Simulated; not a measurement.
# Pb2F2Cl2, r2SCAN: a self-consistent calculation at fixed positions

Program: an electronic-structure code (development build), plane waves with its own PAW datasets. The cell is a slab in vacuum. It was generated, and needn't be a real material.

## Input

Lengths are in Å, energies in eV and positions fractional. Keys for the starting density, mixing and convergence are left out.

```yaml
crystal:
  lattice:
    - [11.203353, 0.0, 0.0]
    - [-0.002687, 4.112243, 0.0]
    - [0.0, 0.0, 18.41970765]
  atoms:
    - { symbol: Pb, position: [0.307004, 0.255905, 0.4734497] }
    - { symbol: Pb, position: [0.987055, 0.723573, 0.52444563] }
    - { symbol: F, position: [0.215451, 0.739092, 0.53853774] }
    - { symbol: F, position: [0.07306, 0.240373, 0.46146227] }
    - { symbol: Cl, position: [0.777537, 0.236095, 0.49298344] }
    - { symbol: Cl, position: [0.499755, 0.743966, 0.5081696] }
kpoints:
  mp_grid: { grid: [2, 5, 1], shift: [0.0, 0.0, 0.0] }
magnetization:
  spin_polarized: false
scf:
  occupations: { method: fermi_dirac }
  lower_state_search: "off"
hamiltonian:
  pseudopotentials: { kind: paw }
  xc: r2scan
efield:
  axis: 3
  dipole_correction: true
  amplitude: 0.268
basis:
  ecutwfc: 500
```

## Result

- Free energy: -27631.2964 eV per cell, -4605.2161 eV per atom (its zero depends on the PAW datasets)
- Energy extrapolated to zero smearing: -27631.2964 eV per cell
- Valence electrons: 56
- k-points at the start of the run: 6
- Spin: not polarised

Electrons near each atom are the smooth valence density's integral over a sphere (radii in Å: Pb 1.40, F 0.96, Cl 1.28). The spheres may overlap, only waves up to 11 Å⁻¹ are summed, and the values aren't ionic charges.

| Atom | Electrons |
|---|---|
| Pb 1 | 11.65 |
| Pb 2 | 11.64 |
| F 3 | 6.66 |
| F 4 | 6.67 |
| Cl 5 | 6.10 |
| Cl 6 | 6.10 |

Long-wave Fourier components of the smooth valence density, as its integral over the cell times exp(-iG·r), in electrons:

| h k l | d, Å | Re | Im |
|---|---|---|---|
| 0 0 1 | 18.420 | -54.3 | -0.18 |
| 1 0 0 | 11.203 | 10.4 | -14.1 |
| 1 0 1 | 9.572 | -10.9 | 14.6 |
| 1 0 -1 | 9.572 | -9.16 | 12.6 |
| 0 0 2 | 9.210 | 49.6 | 0.31 |
| 1 0 2 | 7.114 | 10.5 | -13.9 |
| 1 0 -2 | 7.114 | 7.29 | -10.1 |
| 0 0 3 | 6.140 | -42.5 | -0.38 |
| 2 0 0 | 5.602 | 0.82 | 2.92 |
| 1 0 3 | 5.384 | -9.42 | 12.2 |
| 1 0 -3 | 5.384 | -5.05 | 6.98 |
| 2 0 1 | 5.359 | -0.45 | -1.87 |
| 2 0 -1 | 5.359 | -1.24 | -3.99 |
| 2 0 2 | 4.786 | 0.17 | 0.96 |

This state isn't known to be the ground state.
